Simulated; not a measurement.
# Ni4La2F6MgPd, r2SCAN: a self-consistent calculation at fixed positions

Program: an electronic-structure code (development build), plane waves with its own PAW datasets. The cell is a stack of two films. It was generated, and needn't be a real material.

## Input

Lengths are in Å, energies in eV and positions fractional. Keys for the starting density, mixing and convergence are left out.

```yaml
crystal:
  lattice:
    - [5.072225, 0.078045, -0.020403]
    - [2.46852, -4.284872, -0.012892]
    - [-0.038722, 0.005898, 9.905046]
  atoms:
    - { symbol: Ni, position: [0.983929, 0.829763, 0.372889] }
    - { symbol: Ni, position: [0.49364, 0.800872, 0.352141] }
    - { symbol: Ni, position: [0.961061, 0.355497, 0.340554] }
    - { symbol: Ni, position: [0.846133, 0.654674, 0.137993] }
    - { symbol: La, position: [0.150827, 0.975904, 0.07559] }
    - { symbol: La, position: [0.463547, 0.308997, 0.219315] }
    - { symbol: F, position: [0.417196, 0.602527, 0.789015] }
    - { symbol: F, position: [0.034608, 0.296421, 0.801138] }
    - { symbol: F, position: [0.707595, 0.002348, 0.792387] }
    - { symbol: F, position: [0.314158, 0.354789, 0.536645] }
    - { symbol: F, position: [0.700276, 0.688796, 0.548381] }
    - { symbol: F, position: [0.054064, 0.920518, 0.536115] }
    - { symbol: Mg, position: [0.351975, 0.984109, 0.674766] }
    - { symbol: Pd, position: [0.700931, 0.335546, 0.901699] }
kpoints:
  mp_grid: { grid: [4, 4, 2], shift: [0.5, 0.0, 0.0] }
magnetization:
  spin_polarized: false
scf:
  occupations: { method: fermi_dirac }
  lower_state_search: "off"
hamiltonian:
  pseudopotentials: { kind: paw }
  xc: r2scan
basis:
  ecutwfc: 500
```

## Result

- Free energy: -49680.4623 eV per cell, -3548.6044 eV per atom (its zero depends on the PAW datasets)
- Energy extrapolated to zero smearing: -49680.3260 eV per cell
- Valence electrons: 164
- k-points at the start of the run: 16
- Spin: not polarised

Electrons near each atom are the smooth valence density's integral over a sphere (radii in Å: Ni 1.38, La 1.40, F 0.96, Mg 1.40, Pd 1.40). The spheres may overlap, only waves up to 11 Å⁻¹ are summed, and the values aren't ionic charges.

| Atom | Electrons |
|---|---|
| Ni 1 | 18.00 |
| Ni 2 | 17.58 |
| Ni 3 | 17.59 |
| Ni 4 | 17.63 |
| La 5 | 8.36 |
| La 6 | 8.42 |
| F 7 | 6.82 |
| F 8 | 6.78 |
| F 9 | 6.72 |
| F 10 | 6.64 |
| F 11 | 6.68 |
| F 12 | 6.74 |
| Mg 13 | 9.09 |
| Pd 14 | 17.94 |

Long-wave Fourier components of the smooth valence density, as its integral over the cell times exp(-iG·r), in electrons:

| h k l | d, Å | Re | Im |
|---|---|---|---|
| 0 0 1 | 9.905 | -14.9 | -25.1 |
| 0 0 2 | 4.952 | -16.6 | 29.3 |
| 1 0 0 | 4.434 | 12.8 | 17.9 |
| 0 1 0 | 4.322 | -2.76 | 14.0 |
| 1 1 0 | 4.316 | -5.22 | -20.7 |
| 1 0 -1 | 4.056 | -10.4 | 38.0 |
| 1 0 1 | 4.038 | 1.92 | -4.08 |
| 1 1 -1 | 3.967 | 12.2 | -16.5 |
| 0 1 -1 | 3.964 | -35.0 | -24.7 |
| 0 1 1 | 3.959 | 10.1 | -11.3 |
| 1 1 1 | 3.946 | 7.89 | 19.7 |
| 1 0 -2 | 3.314 | 18.5 | -4.53 |
| 0 0 3 | 3.302 | 2.60 | -12.6 |
| 1 0 2 | 3.293 | -6.56 | 4.28 |

This state isn't known to be the ground state.
